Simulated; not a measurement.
# Ba2O6MnW, PBE +U: a self-consistent calculation at fixed positions

Program: an electronic-structure code (development build), plane waves with its own PAW datasets. The cell matches entry 1528638 of the Crystallography Open Database, at 1.016 times its volume per atom.

## Input

Lengths are in Å, energies in eV and positions fractional. Keys for the starting density, mixing and convergence are left out.

```yaml
crystal:
  lattice:
    - [0.0, 4.1177029, 4.1177029]
    - [4.1177029, 0.0, 4.1177029]
    - [4.1177029, 4.1177029, 0.0]
  atoms:
    - { symbol: Ba, position: [0.25, 0.25, 0.25] }
    - { symbol: Ba, position: [0.75, 0.75, 0.75] }
    - { symbol: O, position: [0.75, 0.25, 0.25] }
    - { symbol: O, position: [0.25, 0.75, 0.25] }
    - { symbol: O, position: [0.25, 0.75, 0.75] }
    - { symbol: O, position: [0.75, 0.25, 0.75] }
    - { symbol: O, position: [0.25, 0.25, 0.75] }
    - { symbol: O, position: [0.75, 0.75, 0.25] }
    - { symbol: Mn, position: [0.0, 0.0, 0.0] }
    - { symbol: W, position: [0.5, 0.5, 0.5] }
kpoints:
  mp_grid: { grid: [4, 4, 4], shift: [0.0, 0.0, 0.0] }
magnetization:
  spin_polarized: true
scf:
  occupations: { method: fermi_dirac }
hamiltonian:
  pseudopotentials: { kind: paw }
  xc: pbe
  hubbard:
    projectors: all-electron-ortho-atomic
    sites:
      - { species: Mn, l: d, u_eff: 4.73 }
      - { species: W, l: d, u_eff: 0.55 }
basis:
  ecutwfc: 420
```

## Result

- Free energy: -29594.0495 eV per cell, -2959.4049 eV per atom (its zero depends on the PAW datasets)
- Energy extrapolated to zero smearing: -29594.0377 eV per cell
- Valence electrons: 85
- k-points at the start of the run: 8
- Spin: collinear
- Total spin moment of the cell: about 5.0 μB

Electrons near each atom are the smooth valence density's integral over a sphere (radii in Å: Ba 1.40, O 0.95, Mn 1.40, W 1.40). The spheres may overlap, only waves up to 11 Å⁻¹ are summed, and the values aren't ionic charges. The spin moments are the program's own, from other spheres that don't overlap.

| Atom | Electrons | Spin moment, μB |
|---|---|---|
| Ba 1 | 7.39 | 0.00 |
| Ba 2 | 7.39 | 0.00 |
| O 3 | 5.67 | 0.02 |
| O 4 | 5.67 | 0.02 |
| O 5 | 5.67 | 0.02 |
| O 6 | 5.67 | 0.02 |
| O 7 | 5.67 | 0.02 |
| O 8 | 5.67 | 0.02 |
| Mn 9 | 14.65 | 4.04 |
| W 10 | 12.52 | 0.08 |

Long-wave Fourier components of the smooth valence density, as the integral over the cell of the density times exp(-iG·r), in electrons:

| h k l | d, Å | Re | Im |
|---|---|---|---|
| 0 0 1 | 4.755 | 2.32 | 0.00 |
| 0 1 0 | 4.755 | 2.32 | 0.00 |
| 1 0 0 | 4.755 | 2.32 | 0.00 |
| 1 1 1 | 4.755 | 2.32 | 0.00 |
| 0 1 1 | 4.118 | 21.0 | 0.00 |
| 1 0 1 | 4.118 | 21.0 | 0.00 |
| 1 1 0 | 4.118 | 21.0 | 0.00 |
| 0 1 -1 | 2.912 | 14.6 | 0.00 |
| 1 0 -1 | 2.912 | 14.6 | 0.00 |
| 1 1 2 | 2.912 | 14.6 | 0.00 |
| 1 2 1 | 2.912 | 14.6 | 0.00 |
| 1 -1 0 | 2.912 | 14.6 | 0.00 |
| 2 1 1 | 2.912 | 14.6 | 0.00 |
| 0 1 2 | 2.483 | 3.56 | 0.00 |

This state isn't known to be the ground state.
